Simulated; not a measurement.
# S4K2Cr2, r2SCAN: a self-consistent calculation at fixed positions

Program: an electronic-structure code (development build), plane waves with its own PAW datasets. The cell is disordered. It was generated, and needn't be a real material.

## Input

Lengths are in Å, energies in eV and positions fractional. Keys for the starting density, mixing and convergence are left out.

```yaml
crystal:
  lattice:
    - [5.714329, 0.14074, -0.693839]
    - [-0.869684, 5.047975, -0.720183]
    - [-0.735032, -0.727176, 6.52725]
  atoms:
    - { symbol: S, position: [0.545706, 0.491782, 0.236529] }
    - { symbol: S, position: [0.490267, 0.703417, 0.798261] }
    - { symbol: S, position: [0.821144, 0.313073, 0.051604] }
    - { symbol: S, position: [0.256079, 0.48658, 0.439623] }
    - { symbol: K, position: [0.651294, 0.184403, 0.5703] }
    - { symbol: K, position: [0.033615, 0.900137, 0.249401] }
    - { symbol: Cr, position: [0.192743, 0.353927, 0.88643] }
    - { symbol: Cr, position: [0.029898, 0.791947, 0.750508] }
kpoints:
  mp_grid: { grid: [3, 4, 3], shift: [0.0, 0.0, 0.0] }
magnetization:
  spin_polarized: false
scf:
  occupations: { method: gaussian, width: 0.0619 }
  lower_state_search: "off"
hamiltonian:
  pseudopotentials: { kind: paw }
  xc: r2scan
basis:
  ecutwfc: 500
```

## Result

- Free energy: -13468.9501 eV per cell, -1683.6188 eV per atom (its zero depends on the PAW datasets)
- Energy extrapolated to zero smearing: -13468.9402 eV per cell
- Valence electrons: 70
- k-points at the start of the run: 19
- Spin: not polarised

Electrons near each atom are the smooth valence density's integral over a sphere (radii in Å: S 1.32, K 1.40, Cr 1.40). The spheres may overlap, only waves up to 11 Å⁻¹ are summed, and the values aren't ionic charges.

| Atom | Electrons |
|---|---|
| S 1 | 5.25 |
| S 2 | 5.18 |
| S 3 | 5.25 |
| S 4 | 5.22 |
| K 5 | 7.91 |
| K 6 | 7.91 |
| Cr 7 | 12.90 |
| Cr 8 | 12.81 |

Long-wave Fourier components of the smooth valence density, as the integral over the cell of the density times exp(-iG·r), in electrons:

| h k l | d, Å | Re | Im |
|---|---|---|---|
| 0 0 1 | 6.199 | 4.82 | 12.7 |
| 1 0 0 | 5.500 | 11.8 | -8.69 |
| 0 1 0 | 4.948 | -7.53 | -0.86 |
| 1 0 -1 | 4.808 | 0.35 | -10.7 |
| 0 1 -1 | 4.490 | -2.10 | -2.77 |
| 1 -1 0 | 4.081 | 5.62 | -1.22 |
| 1 0 1 | 3.654 | 12.2 | -0.47 |
| 1 1 -1 | 3.520 | 1.08 | 0.01 |
| 0 1 1 | 3.448 | -8.46 | -4.07 |
| 1 -1 1 | 3.438 | 4.01 | 2.29 |
| 1 -1 -1 | 3.381 | 7.85 | 8.91 |
| 1 1 0 | 3.376 | 8.84 | 15.9 |
| 0 0 2 | 3.099 | -10.9 | 6.95 |
| 1 0 -2 | 3.079 | -25.8 | -0.20 |

This state isn't known to be the ground state. Spin polarisation was switched off, and a magnetic state may lie much lower.
